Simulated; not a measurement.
# Li2PbGeS4, r2SCAN: a self-consistent calculation at fixed positions

Program: an electronic-structure code (development build), plane waves with its own PAW datasets. The cell is a known structure type with other elements put in, at an estimated volume. It was generated, and needn't be a real material.

## Input

Lengths are in Å, energies in eV and positions fractional. Keys for the starting density, mixing and convergence are left out.

```yaml
crystal:
  lattice:
    - [-3.256938, 3.256938, 3.897812]
    - [3.256938, -3.256938, 3.897812]
    - [3.256938, 3.256938, -3.897812]
  atoms:
    - { symbol: Li, position: [0.75, 0.25, 0.5] }
    - { symbol: Li, position: [0.25, 0.75, 0.5] }
    - { symbol: Pb, position: [0.5, 0.5, 0.0] }
    - { symbol: Ge, position: [0.0, 0.0, 0.0] }
    - { symbol: S, position: [0.34781, 0.34781, 0.38182] }
    - { symbol: S, position: [0.65219, 0.03401, 0.0] }
    - { symbol: S, position: [0.96599, 0.96599, 0.61818] }
    - { symbol: S, position: [0.03401, 0.65219, 0.0] }
kpoints:
  mp_grid: { grid: [4, 4, 4], shift: [0.0, 0.0, 0.0] }
magnetization:
  spin_polarized: false
scf:
  occupations: { method: cold, width: 0.1893 }
  lower_state_search: "off"
hamiltonian:
  pseudopotentials: { kind: paw }
  xc: r2scan
basis:
  ecutwfc: 500
```

## Result

- Free energy: -20264.7310 eV per cell, -2533.0914 eV per atom (its zero depends on the PAW datasets)
- Energy extrapolated to zero smearing: -20264.7310 eV per cell
- Valence electrons: 58
- k-points at the start of the run: 13
- Spin: not polarised

Electrons near each atom are the smooth valence density's integral over a sphere (radii in Å: Li 1.40, Pb 1.40, Ge 1.40, S 1.32). The spheres may overlap, only waves up to 11 Å⁻¹ are summed, and the values aren't ionic charges.

| Atom | Electrons |
|---|---|
| Li 1 | 2.78 |
| Li 2 | 2.78 |
| Pb 3 | 11.75 |
| Ge 4 | 13.74 |
| S 5 | 5.45 |
| S 6 | 5.45 |
| S 7 | 5.45 |
| S 8 | 5.45 |

Long-wave Fourier components of the smooth valence density, as its integral over the cell times exp(-iG·r), in electrons:

| h k l | d, Å | Re | Im |
|---|---|---|---|
| 0 1 0 | 4.999 | 4.79 | 0.00 |
| 1 0 -1 | 4.999 | 4.79 | 0.00 |
| 0 1 -1 | 4.999 | 4.79 | 0.00 |
| 1 0 0 | 4.999 | 4.79 | 0.00 |
| 1 -1 0 | 4.606 | 19.5 | 0.00 |
| 0 0 1 | 4.606 | 19.5 | 0.00 |
| 1 1 -1 | 3.898 | 9.96 | 0.00 |
| 1 -1 -1 | 3.257 | 12.9 | 0.00 |
| 1 -1 1 | 3.257 | 12.9 | 0.00 |
| 0 2 -1 | 2.975 | 20.1 | -8.46 |
| 1 1 0 | 2.975 | 20.1 | 8.46 |
| 1 1 -2 | 2.975 | 20.1 | 8.46 |
| 2 0 -1 | 2.975 | 20.1 | -8.46 |
| 0 1 1 | 2.729 | 1.00 | 4.78 |

This state isn't known to be the ground state.
